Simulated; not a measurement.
# Li4Mn2Si2C7, revPBE +U: a self-consistent calculation at fixed positions

Program: an electronic-structure code (development build), plane waves with its own PAW datasets. The cell is a crystal's, with a point defect. It was generated, and needn't be a real material.

## Input

Lengths are in Å, energies in eV and positions fractional. Keys for the starting density, mixing and convergence are left out.

```yaml
crystal:
  lattice:
    - [6.169243, 0.018089, -0.110728]
    - [0.01538, 5.075727, -0.031273]
    - [-0.087142, -0.028947, 4.943678]
  atoms:
    - { symbol: Li, position: [0.758225, 0.824099, 0.997713] }
    - { symbol: Li, position: [0.761179, 0.180241, 0.503098] }
    - { symbol: Li, position: [0.232817, 0.842313, 0.005943] }
    - { symbol: Li, position: [0.258931, 0.1657, 0.484179] }
    - { symbol: Mn, position: [0.498469, 0.315178, 0.988938] }
    - { symbol: Mn, position: [0.022106, 0.649466, 0.470873] }
    - { symbol: Si, position: [0.999433, 0.328366, 0.991393] }
    - { symbol: Si, position: [0.506064, 0.679007, 0.479323] }
    - { symbol: C, position: [0.494887, 0.696514, 0.131319] }
    - { symbol: C, position: [0.009872, 0.29638, 0.657451] }
    - { symbol: C, position: [0.494823, 0.385808, 0.584808] }
    - { symbol: C, position: [0.996735, 0.619805, 0.082764] }
    - { symbol: C, position: [0.707377, 0.819834, 0.59698] }
    - { symbol: C, position: [0.200046, 0.180465, 0.088758] }
    - { symbol: C, position: [0.287703, 0.830387, 0.606902] }
kpoints:
  mp_grid: { grid: [3, 4, 4], shift: [0.5, 0.5, 0.0] }
magnetization:
  spin_polarized: false
scf:
  occupations: { method: fermi_dirac }
  lower_state_search: "off"
hamiltonian:
  pseudopotentials: { kind: paw }
  xc: revpbe
  hubbard:
    projectors: all-electron-ortho-atomic
    sites: [{ species: Mn, l: d, u_eff: 6.45 }]
total_charge: 1
basis:
  ecutwfc: 420
```

## Result

- Free energy: -11632.1263 eV per cell, -775.4751 eV per atom (its zero depends on the PAW datasets)
- Energy extrapolated to zero smearing: -11632.0135 eV per cell
- Valence electrons: 77
- k-points at the start of the run: 24
- Spin: not polarised

Electrons near each atom are the smooth valence density's integral over a sphere (radii in Å: Li 1.40, Mn 1.40, Si 1.40, C 1.06). The spheres may overlap, only waves up to 11 Å⁻¹ are summed, and the values aren't ionic charges.

| Atom | Electrons |
|---|---|
| Li 1 | 3.66 |
| Li 2 | 3.73 |
| Li 3 | 4.24 |
| Li 4 | 4.13 |
| Mn 5 | 14.43 |
| Mn 6 | 14.78 |
| Si 7 | 6.00 |
| Si 8 | 6.54 |
| C 9 | 3.73 |
| C 10 | 3.83 |
| C 11 | 3.87 |
| C 12 | 4.04 |
| C 13 | 3.86 |
| C 14 | 3.99 |
| C 15 | 3.76 |

Eigenvalues of the Hubbard occupation matrices (for one spin):

- Mn 5 3d: 0.05 0.18 0.67 0.92 0.93
- Mn 6 3d: 0.10 0.33 0.64 0.80 0.88

Long-wave Fourier components of the smooth valence density, as its integral over the cell times exp(-iG·r), in electrons:

| h k l | d, Å | Re | Im |
|---|---|---|---|
| 1 0 0 | 6.166 | -0.37 | -5.78 |
| 0 1 0 | 5.075 | -13.0 | 1.63 |
| 0 0 1 | 4.941 | -1.89 | 0.80 |
| 1 1 0 | 3.930 | -4.11 | 12.6 |
| 1 0 -1 | 3.925 | -13.7 | 1.23 |
| 1 -1 0 | 3.908 | -0.29 | -14.1 |
| 1 0 1 | 3.791 | -17.5 | -3.40 |
| 0 1 -1 | 3.562 | -3.48 | -16.2 |
| 0 1 1 | 3.520 | 5.30 | -12.6 |
| 1 1 -1 | 3.124 | 3.89 | -2.36 |
| 1 -1 -1 | 3.085 | 12.7 | -4.08 |
| 2 0 0 | 3.083 | 19.0 | -4.00 |
| 1 -1 1 | 3.045 | 8.73 | -3.09 |
| 1 1 1 | 3.029 | 5.55 | 2.50 |

This state isn't known to be the ground state.
